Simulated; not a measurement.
# Ni2As2Tm, PBE: a self-consistent calculation at fixed positions

Program: an electronic-structure code (development build), plane waves with its own PAW datasets. The cell is a known structure type with other elements put in, then strained and with its atoms displaced. It was generated, and needn't be a real material.

## Input

Lengths are in Å, energies in eV and positions fractional. Keys for the starting density, mixing and convergence are left out.

```yaml
crystal:
  lattice:
    - [0.054392, 3.983493, -0.019676]
    - [3.904498, 0.054392, 0.047383]
    - [1.92175, 2.042901, -4.789556]
  atoms:
    - { symbol: Ni, position: [0.751801, 0.247114, 0.489728] }
    - { symbol: Ni, position: [0.239514, 0.753445, 0.505024] }
    - { symbol: As, position: [0.380089, 0.376662, 0.246176] }
    - { symbol: As, position: [0.620251, 0.628092, 0.745126] }
    - { symbol: Tm, position: [0.998149, 0.006206, 0.000569] }
kpoints:
  mp_grid: { grid: [5, 5, 4], shift: [0.0, 0.0, 0.5] }
magnetization:
  spin_polarized: false
scf:
  occupations: { method: fermi_dirac }
  lower_state_search: "off"
hamiltonian:
  pseudopotentials: { kind: paw }
  xc: pbe
basis:
  ecutwfc: 420
```

## Result

- Free energy: -34306.4767 eV per cell, -6861.2953 eV per atom (its zero depends on the PAW datasets)
- Energy extrapolated to zero smearing: -34306.2797 eV per cell
- Valence electrons: 89
- k-points at the start of the run: 50
- Spin: not polarised

Electrons near each atom are the smooth valence density's integral over a sphere (radii in Å: Ni 1.38, As 1.40, Tm 1.40). The spheres may overlap, only waves up to 11 Å⁻¹ are summed, and the values aren't ionic charges.

| Atom | Electrons |
|---|---|
| Ni 1 | 18.12 |
| Ni 2 | 18.12 |
| As 3 | 14.61 |
| As 4 | 14.62 |
| Tm 5 | 21.00 |

Long-wave Fourier components of the smooth valence density, as its integral over the cell times exp(-iG·r), in electrons:

| h k l | d, Å | Re | Im |
|---|---|---|---|
| 0 0 1 | 4.802 | -12.7 | -0.60 |
| 1 0 1 | 3.692 | 2.40 | -0.25 |
| 1 0 0 | 3.665 | 2.22 | 0.25 |
| 0 1 0 | 3.647 | 2.21 | -0.45 |
| 0 1 1 | 3.585 | -0.49 | -0.97 |
| 1 1 1 | 2.827 | 8.02 | -1.37 |
| 1 -1 0 | 2.749 | 7.74 | 0.26 |
| 1 0 2 | 2.508 | 25.6 | 0.67 |
| 0 1 -1 | 2.505 | 27.3 | -1.04 |
| 1 0 -1 | 2.482 | 23.8 | -0.15 |
| 1 1 0 | 2.447 | 38.6 | 0.24 |
| 0 1 2 | 2.446 | 28.8 | -0.06 |
| 1 1 2 | 2.425 | 37.2 | 0.92 |
| 1 -1 1 | 2.411 | 37.1 | 1.71 |

This state isn't known to be the ground state.
